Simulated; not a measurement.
# Sb2Au2Na4, PBE: a self-consistent calculation at fixed positions

Program: an electronic-structure code (development build), plane waves with its own PAW datasets. The cell is a crystal's, with a point defect. It was generated, and needn't be a real material.

## Input

Lengths are in Å, energies in eV and positions fractional. Keys for the starting density, mixing and convergence are left out.

```yaml
crystal:
  lattice:
    - [4.633065, 3.983771, -0.113426]
    - [4.342164, -3.626819, 0.022359]
    - [0.057325, 0.104882, -5.835214]
  atoms:
    - { symbol: Sb, position: [0.211615, 0.800732, 0.753748] }
    - { symbol: Au, position: [0.808968, 0.187525, 0.262358] }
    - { symbol: Sb, position: [0.508275, 0.478464, 0.008859] }
    - { symbol: Au, position: [0.483749, 0.509607, 0.4961] }
    - { symbol: Na, position: [0.666383, 0.979465, 0.762936] }
    - { symbol: Na, position: [0.34164, 0.028149, 0.251057] }
    - { symbol: Na, position: [0.985071, 0.656726, 0.254608] }
    - { symbol: Na, position: [0.030463, 0.315615, 0.74089] }
kpoints:
  mp_grid: { grid: [3, 3, 3], shift: [0.5, 0.5, 0.0] }
magnetization:
  spin_polarized: false
scf:
  occupations: { method: fermi_dirac }
  lower_state_search: "off"
hamiltonian:
  pseudopotentials: { kind: paw }
  xc: pbe
basis:
  ecutwfc: 420
```

## Result

- Free energy: -45215.5773 eV per cell, -5651.9472 eV per atom (its zero depends on the PAW datasets)
- Energy extrapolated to zero smearing: -45215.5325 eV per cell
- Valence electrons: 104
- k-points at the start of the run: 14
- Spin: not polarised

Electrons near each atom are the smooth valence density's integral over a sphere (radii in Å: Sb 1.40, Au 1.40, Na 1.40). The spheres may overlap, only waves up to 11 Å⁻¹ are summed, and the values aren't ionic charges.

| Atom | Electrons |
|---|---|
| Sb 1 | 13.25 |
| Au 2 | 17.84 |
| Sb 3 | 13.14 |
| Au 4 | 17.88 |
| Na 5 | 8.27 |
| Na 6 | 8.27 |
| Na 7 | 8.26 |
| Na 8 | 8.28 |

Long-wave Fourier components of the smooth valence density, as the integral over the cell of the density times exp(-iG·r), in electrons:

| h k l | d, Å | Re | Im |
|---|---|---|---|
| 1 0 0 | 6.024 | -12.8 | 1.48 |
| 0 0 1 | 5.832 | -4.89 | -4.91 |
| 0 1 0 | 5.581 | -10.3 | -4.95 |
| 1 1 0 | 4.477 | 34.4 | 1.17 |
| 1 0 1 | 4.275 | 16.4 | -0.06 |
| 1 0 -1 | 4.109 | -11.6 | 2.82 |
| 0 1 -1 | 4.061 | 17.2 | -0.82 |
| 0 1 1 | 4.003 | -9.00 | -0.74 |
| 1 -1 0 | 3.795 | -5.51 | 4.91 |
| 1 1 1 | 3.582 | -2.46 | -2.34 |
| 1 1 -1 | 3.521 | -5.78 | 4.08 |
| 1 -1 1 | 3.232 | -14.0 | -2.44 |
| 1 -1 -1 | 3.131 | 9.18 | -6.00 |
| 2 0 0 | 3.012 | 10.5 | 4.39 |

This state isn't known to be the ground state.
